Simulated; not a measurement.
# Pd2NdSi2, PBE: a self-consistent calculation at fixed positions

Program: an electronic-structure code (development build), plane waves with its own PAW datasets. The cell matches entry 1538950 of the Crystallography Open Database, at 0.971 times its volume per atom.

## Input

Lengths are in Å, energies in eV and positions fractional. Keys for the starting density, mixing and convergence are left out.

```yaml
crystal:
  lattice:
    - [0.0, 4.162224, 0.0]
    - [4.162224, 0.0, 0.0]
    - [2.081112, 2.081112, -4.897521]
  atoms:
    - { symbol: Pd, position: [0.75, 0.25, 0.5] }
    - { symbol: Pd, position: [0.25, 0.75, 0.5] }
    - { symbol: Nd, position: [0.0, 0.0, 0.0] }
    - { symbol: Si, position: [0.375, 0.375, 0.25] }
    - { symbol: Si, position: [0.625, 0.625, 0.75] }
kpoints:
  mp_grid: { grid: [5, 5, 4], shift: [0.5, 0.5, 0.5] }
magnetization:
  spin_polarized: false
scf:
  occupations: { method: fermi_dirac }
  lower_state_search: "off"
hamiltonian:
  pseudopotentials: { kind: paw }
  xc: pbe
basis:
  ecutwfc: 420
```

## Result

- Free energy: -22551.1751 eV per cell, -4510.2350 eV per atom (its zero depends on the PAW datasets)
- Energy extrapolated to zero smearing: -22550.8660 eV per cell
- Valence electrons: 58
- k-points at the start of the run: 30
- Spin: not polarised

Electrons near each atom are the smooth valence density's integral over a sphere (radii in Å: Pd 1.40, Nd 1.40, Si 1.40). The spheres may overlap, only waves up to 11 Å⁻¹ are summed, and the values aren't ionic charges.

| Atom | Electrons |
|---|---|
| Pd 1 | 17.65 |
| Pd 2 | 17.65 |
| Nd 3 | 11.54 |
| Si 4 | 3.76 |
| Si 5 | 3.76 |

Long-wave Fourier components of the smooth valence density, as its integral over the cell times exp(-iG·r), in electrons:

| h k l | d, Å | Re | Im |
|---|---|---|---|
| 0 0 1 | 4.897 | -20.0 | 0.00 |
| 0 1 0 | 3.831 | 5.85 | 0.00 |
| 0 1 1 | 3.831 | 5.85 | 0.00 |
| 1 0 0 | 3.831 | 5.85 | 0.00 |
| 1 0 1 | 3.831 | 5.85 | 0.00 |
| 1 1 1 | 2.943 | -14.6 | 0.00 |
| 1 -1 0 | 2.943 | -14.6 | 0.00 |
| 0 1 2 | 2.569 | 6.05 | 0.00 |
| 0 1 -1 | 2.569 | 6.05 | 0.00 |
| 1 0 2 | 2.569 | 6.05 | 0.00 |
| 1 0 -1 | 2.569 | 6.05 | 0.00 |
| 1 1 0 | 2.523 | 24.9 | 0.00 |
| 1 1 2 | 2.523 | 24.9 | 0.00 |
| 1 -1 1 | 2.523 | 24.9 | 0.00 |

This state isn't known to be the ground state.
